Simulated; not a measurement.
# Gd3NIn, r2SCANh: a self-consistent calculation at fixed positions

Program: an electronic-structure code (development build), plane waves with its own PAW datasets. The cell matches entry 1533897 of the Crystallography Open Database, at 0.997 times its volume per atom.

## Input

Lengths are in Å, energies in eV and positions fractional. Keys for the starting density, mixing and convergence are left out.

```yaml
crystal:
  lattice:
    - [4.85736378, 0.0, 0.0]
    - [0.0, 4.85736378, 0.0]
    - [0.0, 0.0, 4.85736378]
  atoms:
    - { symbol: Gd, position: [0.5, 0.5, 0.0] }
    - { symbol: Gd, position: [0.0, 0.5, 0.5] }
    - { symbol: Gd, position: [0.5, 0.0, 0.5] }
    - { symbol: "N", position: [0.5, 0.5, 0.5] }
    - { symbol: In, position: [0.0, 0.0, 0.0] }
kpoints:
  mp_grid: { grid: [2, 2, 2], shift: [0, 0, 0] }
magnetization:
  spin_polarized: false
scf:
  occupations: { method: fermi_dirac }
hamiltonian:
  pseudopotentials: { kind: paw }
  xc: r2scanh
basis:
  ecutwfc: 500
```

## Result

The hybrid ran on the mesh above. Its free energy and density were then corrected to a 4×4×4 mesh, by adding the change that an r2SCAN run showed between the two meshes.

- Free energy: -34010.6943 eV per cell, -6802.1389 eV per atom (its zero depends on the PAW datasets)
- Valence electrons: 72
- Spin: not polarised

Electrons near each atom are the smooth valence density's integral over a sphere (radii in Å: Gd 1.40, N 1.02, In 1.40). The spheres may overlap, only waves up to 11 Å⁻¹ are summed, and the values aren't ionic charges.

| Atom | Electrons |
|---|---|
| Gd 1 | 15.93 |
| Gd 2 | 15.93 |
| Gd 3 | 15.93 |
| N 4 | 4.91 |
| In 5 | 11.58 |

Long-wave Fourier components of the smooth valence density, as its integral over the cell times exp(-iG·r), in electrons:

| h k l | d, Å | Re | Im |
|---|---|---|---|
| 0 0 1 | 4.857 | -8.23 | 0.00 |
| 0 1 0 | 4.857 | -8.23 | 0.00 |
| 1 0 0 | 4.857 | -8.23 | 0.00 |
| 0 1 1 | 3.435 | 0.76 | 0.00 |
| 0 1 -1 | 3.435 | 0.67 | 0.00 |
| 1 0 1 | 3.435 | 0.76 | 0.00 |
| 1 0 -1 | 3.435 | 0.67 | 0.00 |
| 1 1 0 | 3.435 | 0.76 | 0.00 |
| 1 -1 0 | 3.435 | 0.67 | 0.00 |
| 1 1 1 | 2.804 | 33.6 | 0.00 |
| 1 1 -1 | 2.804 | 33.5 | 0.00 |
| 1 -1 1 | 2.804 | 33.5 | 0.00 |
| 1 -1 -1 | 2.804 | 33.5 | 0.00 |
| 0 0 2 | 2.429 | 34.8 | 0.00 |

This state isn't known to be the ground state.
